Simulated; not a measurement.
# Sn2, PBE: a self-consistent calculation at fixed positions

Program: an electronic-structure code (development build), plane waves with its own PAW datasets. The cell is a known structure type with other elements put in, then strained and with its atoms displaced. It was generated, and needn't be a real material.

## Input

Lengths are in Å, energies in eV and positions fractional. Keys for the starting density, mixing and convergence are left out.

```yaml
crystal:
  lattice:
    - [1.580015, 2.762597, -0.002628]
    - [-1.634261, 2.793917, 0.01819]
    - [-1.639789, 0.951932, 3.624684]
  atoms:
    - { symbol: Sn, position: [0.237213, 0.525311, 0.693291] }
    - { symbol: Sn, position: [0.76563, 0.431458, 0.300492] }
kpoints:
  mp_grid: { grid: [7, 7, 5], shift: [0.5, 0.5, 0.5] }
magnetization:
  spin_polarized: false
scf:
  occupations: { method: fermi_dirac }
  lower_state_search: "off"
hamiltonian:
  pseudopotentials: { kind: paw }
  xc: pbe
basis:
  ecutwfc: 420
```

## Result

- Free energy: -12041.0554 eV per cell, -6020.5277 eV per atom (its zero depends on the PAW datasets)
- Energy extrapolated to zero smearing: -12041.0459 eV per cell
- Valence electrons: 28
- k-points at the start of the run: 123
- Spin: not polarised

Electrons near each atom are the smooth valence density's integral over a sphere (radii in Å: Sn 1.40). The spheres may overlap, only waves up to 11 Å⁻¹ are summed, and the values aren't ionic charges.

| Atom | Electrons |
|---|---|
| Sn 1 | 13.27 |
| Sn 2 | 13.27 |

Long-wave Fourier components of the smooth valence density, as its integral over the cell times exp(-iG·r), in electrons:

| h k l | d, Å | Re | Im |
|---|---|---|---|
| 0 0 1 | 3.611 | -6.24 | -0.12 |
| 0 1 1 | 2.725 | 0.62 | 0.10 |
| 1 1 0 | 2.687 | 2.99 | 0.38 |
| 1 0 0 | 2.668 | 1.31 | -0.01 |
| 1 1 1 | 2.477 | -13.3 | -1.96 |
| 0 1 0 | 2.477 | -12.8 | -1.75 |
| 1 0 -1 | 2.467 | -13.1 | 0.37 |
| 0 1 2 | 1.962 | 9.21 | 1.63 |
| 1 1 -1 | 1.934 | 8.37 | 0.90 |
| 1 0 1 | 1.925 | 8.90 | 0.09 |
| 0 0 2 | 1.806 | -6.83 | -0.27 |
| 1 1 2 | 1.713 | 3.67 | 0.61 |
| 1 0 -2 | 1.711 | 4.53 | -0.22 |
| 0 1 -1 | 1.703 | 4.78 | 0.56 |

This state isn't known to be the ground state.
